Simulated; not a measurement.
# CsBr, PBE0: a self-consistent calculation at fixed positions

Program: an electronic-structure code (development build), plane waves with its own PAW datasets. The cell is a known structure type with other elements put in, at an estimated volume. It was generated, and needn't be a real material.

## Input

Lengths are in Å, energies in eV and positions fractional. Keys for the starting density, mixing and convergence are left out.

```yaml
crystal:
  lattice:
    - [0.0, 3.311639, 3.311639]
    - [3.311639, 0.0, 3.311639]
    - [3.311639, 3.311639, 0.0]
  atoms:
    - { symbol: Cs, position: [0.0, 0.0, 0.0] }
    - { symbol: Br, position: [0.5, 0.5, 0.5] }
kpoints:
  mp_grid: { grid: [3, 3, 3], shift: [0, 0, 0] }
magnetization:
  spin_polarized: false
scf:
  occupations: { method: fermi_dirac }
hamiltonian:
  pseudopotentials: { kind: paw }
  xc: pbe0
basis:
  ecutwfc: 420
```

## Result

The hybrid ran on the mesh above. Its free energy and density were then corrected to a 5×5×5 mesh, by adding the change that a PBE run showed between the two meshes.

- Free energy: -8462.9888 eV per cell, -4231.4944 eV per atom (its zero depends on the PAW datasets)
- Valence electrons: 16
- k-points at the start of the run: 4
- Spin: not polarised

Electrons near each atom are the smooth valence density's integral over a sphere (radii in Å: Cs 1.40, Br 1.40). The spheres may overlap, only waves up to 11 Å⁻¹ are summed, and the values aren't ionic charges.

| Atom | Electrons |
|---|---|
| Cs 1 | 6.74 |
| Br 2 | 6.20 |

Long-wave Fourier components of the smooth valence density, as its integral over the cell times exp(-iG·r), in electrons:

| h k l | d, Å | Re | Im |
|---|---|---|---|
| 0 1 0 | 3.824 | 0.26 | 0.00 |
| 1 0 0 | 3.824 | 0.26 | 0.00 |
| 1 1 1 | 3.824 | 0.26 | 0.00 |
| 0 0 1 | 3.824 | 0.26 | 0.00 |
| 0 1 1 | 3.312 | 7.11 | 0.00 |
| 1 0 1 | 3.312 | 7.11 | 0.00 |
| 1 1 0 | 3.312 | 7.11 | 0.00 |
| 1 1 2 | 2.342 | 2.97 | 0.00 |
| 1 -1 0 | 2.342 | 2.97 | 0.00 |
| 0 1 -1 | 2.342 | 2.97 | 0.00 |
| 1 0 -1 | 2.342 | 2.97 | 0.00 |
| 1 2 1 | 2.342 | 2.97 | 0.00 |
| 2 1 1 | 2.342 | 2.97 | 0.00 |
| 0 1 2 | 1.997 | -0.10 | 0.00 |

This state isn't known to be the ground state.
